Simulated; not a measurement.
# FeSbO4, r2SCANh: a self-consistent calculation at fixed positions

Program: an electronic-structure code (development build), plane waves with its own PAW datasets. The cell is a known structure type with other elements put in, at an estimated volume. It was generated, and needn't be a real material.

## Input

Lengths are in Å, energies in eV and positions fractional. Keys for the starting density, mixing and convergence are left out.

```yaml
crystal:
  lattice:
    - [-2.522388, 2.522388, 3.418093]
    - [2.522388, -2.522388, 3.418093]
    - [2.522388, 2.522388, -3.418093]
  atoms:
    - { symbol: Fe, position: [0.0, 0.0, 0.0], spin: 4.0 }
    - { symbol: Sb, position: [0.25, 0.75, 0.5] }
    - { symbol: O, position: [0.389, 0.35, 0.503] }
    - { symbol: O, position: [0.65, 0.153, 0.039] }
    - { symbol: O, position: [0.847, 0.886, 0.497] }
    - { symbol: O, position: [0.114, 0.611, 0.961] }
kpoints:
  mp_grid: { grid: [5, 5, 5], shift: [0, 0, 0] }
magnetization:
  spin_polarized: true
scf:
  occupations: { method: fermi_dirac, width: 0.0328 }
hamiltonian:
  pseudopotentials: { kind: paw }
  xc: r2scanh
basis:
  ecutwfc: 500
```

## Result

- Free energy: -13251.7381 eV per cell, -2208.6230 eV per atom (its zero depends on the PAW datasets)
- Energy extrapolated to zero smearing: -13251.7381 eV per cell
- Valence electrons: 55
- k-points at the start of the run: 21
- Spin: collinear
- Total spin moment of the cell: about 5.0 μB

Electrons near each atom are the smooth valence density's integral over a sphere (radii in Å: Fe 1.40, Sb 1.40, O 0.95). The spheres may overlap, only waves up to 11 Å⁻¹ are summed, and the values aren't ionic charges. The spin moments are the program's own, from other spheres that don't overlap.

| Atom | Electrons | Spin moment, μB |
|---|---|---|
| Fe 1 | 15.63 | 3.83 |
| Sb 2 | 12.94 | 0.00 |
| O 3 | 5.55 | 0.20 |
| O 4 | 5.55 | 0.20 |
| O 5 | 5.55 | 0.20 |
| O 6 | 5.55 | 0.20 |

Long-wave Fourier components of the smooth valence density, as the integral over the cell of the density times exp(-iG·r), in electrons:

| h k l | d, Å | Re | Im |
|---|---|---|---|
| 0 1 0 | 4.059 | 12.5 | 8.76 |
| 0 1 -1 | 4.059 | 12.5 | -8.76 |
| 1 0 0 | 4.059 | 12.5 | -8.76 |
| 1 0 -1 | 4.059 | 12.5 | 8.76 |
| 0 0 1 | 3.567 | 2.12 | 0.00 |
| 1 -1 0 | 3.567 | 2.12 | 0.00 |
| 1 1 -1 | 3.418 | 4.00 | 0.00 |
| 1 -1 1 | 2.522 | 2.39 | 0.00 |
| 1 -1 -1 | 2.522 | 2.39 | 0.00 |
| 0 2 -1 | 2.468 | 17.4 | -15.0 |
| 1 1 0 | 2.468 | 17.4 | 15.0 |
| 1 1 -2 | 2.468 | 17.4 | 15.0 |
| 2 0 -1 | 2.468 | 17.4 | -15.0 |
| 0 1 1 | 2.142 | 6.81 | -7.53 |

This state isn't known to be the ground state. A hybrid can settle in a wrong state on a partly filled d or f shell, so these values are doubtful.
